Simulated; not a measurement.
# SnF2N2H4, PBE: a self-consistent calculation at fixed positions

Program: an electronic-structure code (development build), plane waves with its own PAW datasets. The cell is strained, with displaced atoms. It was generated, and needn't be a real material.

## Input

Lengths are in Å, energies in eV and positions fractional. Keys for the starting density, mixing and convergence are left out.

```yaml
crystal:
  lattice:
    - [0.017806, 3.198109, -0.002497]
    - [5.24379, -1.56975, 0.045583]
    - [1.300959, 0.011211, -4.832514]
  atoms:
    - { symbol: Sn, position: [0.995693, 0.007108, 0.00094] }
    - { symbol: F, position: [0.868009, 0.764424, 0.754595] }
    - { symbol: F, position: [0.121101, 0.244184, 0.25384] }
    - { symbol: "N", position: [0.608621, 0.216753, 0.771242] }
    - { symbol: "N", position: [0.39297, 0.784984, 0.223279] }
    - { symbol: H, position: [0.609251, 0.2216, 0.56735] }
    - { symbol: H, position: [0.372626, 0.785763, 0.436053] }
    - { symbol: H, position: [0.704565, 0.389356, 0.779481] }
    - { symbol: H, position: [0.299666, 0.595845, 0.233598] }
kpoints:
  mp_grid: { grid: [6, 4, 4], shift: [0.0, 0.0, 0.0] }
magnetization:
  spin_polarized: false
scf:
  occupations: { method: fermi_dirac }
  lower_state_search: "off"
hamiltonian:
  pseudopotentials: { kind: paw }
  xc: pbe
basis:
  ecutwfc: 420
```

## Result

- Free energy: -8474.9276 eV per cell, -941.6586 eV per atom (its zero depends on the PAW datasets)
- Energy extrapolated to zero smearing: -8474.9276 eV per cell
- Valence electrons: 42
- k-points at the start of the run: 52
- Spin: not polarised

Electrons near each atom are the smooth valence density's integral over a sphere (radii in Å: Sn 1.40, F 0.96, N 1.02, H 0.66). The spheres may overlap, only waves up to 11 Å⁻¹ are summed, and the values aren't ionic charges.

| Atom | Electrons |
|---|---|
| Sn 1 | 12.84 |
| F 2 | 6.74 |
| F 3 | 6.73 |
| N 4 | 5.51 |
| N 5 | 5.39 |
| H 6 | 0.95 |
| H 7 | 0.86 |
| H 8 | 1.17 |
| H 9 | 1.02 |

Long-wave Fourier components of the smooth valence density, as its integral over the cell times exp(-iG·r), in electrons:

| h k l | d, Å | Re | Im |
|---|---|---|---|
| 0 1 0 | 5.083 | 12.8 | -0.56 |
| 0 0 1 | 4.843 | 11.0 | -0.02 |
| 0 1 1 | 4.053 | 6.83 | 0.26 |
| 0 1 -1 | 3.135 | 11.3 | -0.24 |
| 1 0 0 | 3.060 | 9.30 | 0.50 |
| 1 -1 0 | 3.042 | 9.75 | 1.03 |
| 1 0 1 | 2.682 | -5.33 | 0.08 |
| 1 -1 -1 | 2.666 | -4.57 | 0.12 |
| 0 2 0 | 2.542 | -9.05 | 0.03 |
| 0 2 1 | 2.528 | 7.45 | -0.68 |
| 1 0 -1 | 2.501 | 18.5 | 0.68 |
| 1 -1 1 | 2.494 | 17.9 | 0.68 |
| 0 1 2 | 2.438 | 6.91 | -0.28 |
| 0 0 2 | 2.422 | -8.67 | 0.31 |

This state isn't known to be the ground state.
